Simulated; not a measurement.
# La2F2O2, a composed functional: a self-consistent calculation at fixed positions

Program: an electronic-structure code (development build), plane waves with its own PAW datasets. The cell is disordered. It was generated, and needn't be a real material.

## Input

Lengths are in Å, energies in eV and positions fractional. Keys for the starting density, mixing and convergence are left out.

```yaml
crystal:
  lattice:
    - [4.212034, -0.37148, 1.085744]
    - [0.465157, 5.094911, -0.074105]
    - [-1.022761, 0.049869, 4.89109]
  atoms:
    - { symbol: La, position: [0.047793, 0.350324, 0.461107] }
    - { symbol: La, position: [0.240746, 0.86702, 0.940389] }
    - { symbol: F, position: [0.545414, 0.017789, 0.39069] }
    - { symbol: F, position: [0.5306, 0.436991, 0.757873] }
    - { symbol: O, position: [0.556832, 0.627323, 0.317779] }
    - { symbol: O, position: [0.847755, 0.851586, 0.533962] }
kpoints:
  mp_grid: { grid: [4, 4, 4], shift: [0.0, 0.0, 0.0] }
magnetization:
  spin_polarized: false
scf:
  occupations: { method: fermi_dirac }
  lower_state_search: "off"
hamiltonian:
  pseudopotentials: { kind: paw }
  xc: { exchange: r2scan, correlation: pbe }
basis:
  ecutwfc: 500
```

## Result

- Free energy: -15284.7903 eV per cell, -2547.4651 eV per atom (its zero depends on the PAW datasets)
- Energy extrapolated to zero smearing: -15284.7286 eV per cell
- Valence electrons: 48
- k-points at the start of the run: 36
- Spin: not polarised

Electrons near each atom are the smooth valence density's integral over a sphere (radii in Å: La 1.40, F 0.96, O 0.95). The spheres may overlap, only waves up to 11 Å⁻¹ are summed, and the values aren't ionic charges.

| Atom | Electrons |
|---|---|
| La 1 | 8.05 |
| La 2 | 8.02 |
| F 3 | 6.73 |
| F 4 | 6.71 |
| O 5 | 5.49 |
| O 6 | 5.51 |

Long-wave Fourier components of the smooth valence density, as its integral over the cell times exp(-iG·r), in electrons:

| h k l | d, Å | Re | Im |
|---|---|---|---|
| 0 1 0 | 5.115 | 0.27 | 4.71 |
| 0 0 1 | 4.991 | -12.8 | -0.68 |
| 1 0 0 | 4.361 | -7.90 | 0.98 |
| 0 1 -1 | 3.614 | -2.06 | 6.08 |
| 0 1 1 | 3.532 | 1.53 | -0.90 |
| 1 0 1 | 3.360 | 0.79 | -6.94 |
| 1 1 0 | 3.319 | 0.94 | -2.08 |
| 1 -1 0 | 3.318 | 3.61 | 0.79 |
| 1 0 -1 | 3.213 | -2.72 | -10.1 |
| 1 -1 1 | 2.828 | 4.26 | -2.67 |
| 1 1 1 | 2.789 | 5.79 | 4.13 |
| 1 1 -1 | 2.739 | 13.5 | -11.9 |
| 1 -1 -1 | 2.703 | -9.14 | -11.3 |
| 0 2 0 | 2.558 | 5.96 | 7.98 |

This state isn't known to be the ground state.
